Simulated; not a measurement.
# TaAl, PBE: a self-consistent calculation at fixed positions

Program: an electronic-structure code (development build), plane waves with its own PAW datasets. The cell is a known structure type with other elements put in, then strained and with its atoms displaced. It was generated, and needn't be a real material.

## Input

Lengths are in Å, energies in eV and positions fractional. Keys for the starting density, mixing and convergence are left out.

```yaml
crystal:
  lattice:
    - [3.040272, 0.002826, 0.006682]
    - [0.002826, 3.107554, 0.105618]
    - [0.006682, 0.105618, 3.133493]
  atoms:
    - { symbol: Ta, position: [0.490405, 0.480683, 0.511108] }
    - { symbol: Al, position: [0.079781, 0.974658, 0.048901] }
kpoints:
  mp_grid: { grid: [6, 6, 6], shift: [0.5, 0.5, 0.0] }
magnetization:
  spin_polarized: false
scf:
  occupations: { method: fermi_dirac }
  lower_state_search: "off"
hamiltonian:
  pseudopotentials: { kind: paw }
  xc: pbe
basis:
  ecutwfc: 420
```

## Result

- Free energy: -10468.8219 eV per cell, -5234.4110 eV per atom (its zero depends on the PAW datasets)
- Energy extrapolated to zero smearing: -10468.7966 eV per cell
- Valence electrons: 16
- k-points at the start of the run: 108
- Spin: not polarised

Electrons near each atom are the smooth valence density's integral over a sphere (radii in Å: Ta 1.40, Al 1.40). The spheres may overlap, only waves up to 11 Å⁻¹ are summed, and the values aren't ionic charges.

| Atom | Electrons |
|---|---|
| Ta 1 | 11.57 |
| Al 2 | 2.85 |

Long-wave Fourier components of the smooth valence density, as its integral over the cell times exp(-iG·r), in electrons:

| h k l | d, Å | Re | Im |
|---|---|---|---|
| 0 0 1 | 3.128 | -6.33 | 0.25 |
| 0 1 0 | 3.102 | -6.20 | -0.72 |
| 1 0 0 | 3.040 | -6.19 | -0.77 |
| 0 1 1 | 2.281 | 4.44 | 0.22 |
| 1 0 1 | 2.185 | 3.99 | -0.03 |
| 1 0 -1 | 2.176 | 3.95 | 0.52 |
| 1 1 0 | 2.173 | 3.87 | 0.72 |
| 1 -1 0 | 2.170 | 3.91 | -0.23 |
| 0 1 -1 | 2.132 | 3.68 | 0.70 |
| 1 1 1 | 1.828 | -2.93 | -0.18 |
| 1 -1 -1 | 1.821 | -2.94 | 0.04 |
| 1 -1 1 | 1.747 | -2.60 | 0.54 |
| 1 1 -1 | 1.744 | -2.62 | -0.61 |
| 0 0 2 | 1.564 | 1.77 | -0.19 |

This state isn't known to be the ground state.
